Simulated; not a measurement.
# O2SeSm2, r2SCAN: a self-consistent calculation at fixed positions

Program: an electronic-structure code (development build), plane waves with its own PAW datasets. The cell is a known structure type with other elements put in, then strained and with its atoms displaced. It was generated, and needn't be a real material.

## Input

Lengths are in Å, energies in eV and positions fractional. Keys for the starting density, mixing and convergence are left out.

```yaml
crystal:
  lattice:
    - [4.080531, -0.04054, 0.053557]
    - [-2.075374, 3.362392, -0.059088]
    - [0.093929, -0.065431, 7.081735]
  atoms:
    - { symbol: O, position: [0.347032, 0.69026, 0.624103] }
    - { symbol: O, position: [0.636902, 0.255677, 0.386672] }
    - { symbol: Se, position: [0.960863, 0.970365, 0.012092] }
    - { symbol: Sm, position: [0.289644, 0.637642, 0.30787] }
    - { symbol: Sm, position: [0.65162, 0.317147, 0.691718] }
kpoints:
  mp_grid: { grid: [5, 5, 3], shift: [0.0, 0.0, 0.5] }
magnetization:
  spin_polarized: false
scf:
  occupations: { method: fermi_dirac }
  lower_state_search: standard
hamiltonian:
  pseudopotentials: { kind: paw }
  xc: r2scan
basis:
  ecutwfc: 500
```

## Result

- Free energy: -23131.4478 eV per cell, -4626.2896 eV per atom (its zero depends on the PAW datasets)
- Energy extrapolated to zero smearing: -23131.2540 eV per cell
- Valence electrons: 60
- k-points at the start of the run: 38
- Spin: not polarised

Electrons near each atom are the smooth valence density's integral over a sphere (radii in Å: O 0.95, Se 1.40, Sm 1.40). The spheres may overlap, only waves up to 11 Å⁻¹ are summed, and the values aren't ionic charges.

| Atom | Electrons |
|---|---|
| O 1 | 5.75 |
| O 2 | 5.77 |
| Se 3 | 15.06 |
| Sm 4 | 13.80 |
| Sm 5 | 13.80 |

Long-wave Fourier components of the smooth valence density, as its integral over the cell times exp(-iG·r), in electrons:

| h k l | d, Å | Re | Im |
|---|---|---|---|
| 0 0 1 | 7.079 | -3.49 | -0.86 |
| 0 0 2 | 3.539 | -2.07 | -1.94 |
| 1 -1 0 | 3.513 | -5.22 | 1.05 |
| 1 0 0 | 3.451 | -2.64 | 1.09 |
| 0 1 0 | 3.341 | -0.61 | 0.39 |
| 1 -1 1 | 3.188 | 29.0 | 0.64 |
| 1 0 1 | 3.117 | 8.06 | -0.27 |
| 1 -1 -1 | 3.107 | 9.83 | 0.28 |
| 1 0 -1 | 3.087 | 27.3 | 6.69 |
| 0 1 -1 | 3.043 | 7.72 | 2.94 |
| 0 1 1 | 3.000 | 23.0 | 2.98 |
| 1 -1 2 | 2.534 | 12.8 | -2.06 |
| 1 0 2 | 2.486 | 15.5 | 3.40 |
| 1 0 -2 | 2.455 | 10.3 | 3.55 |

This state isn't known to be the ground state.
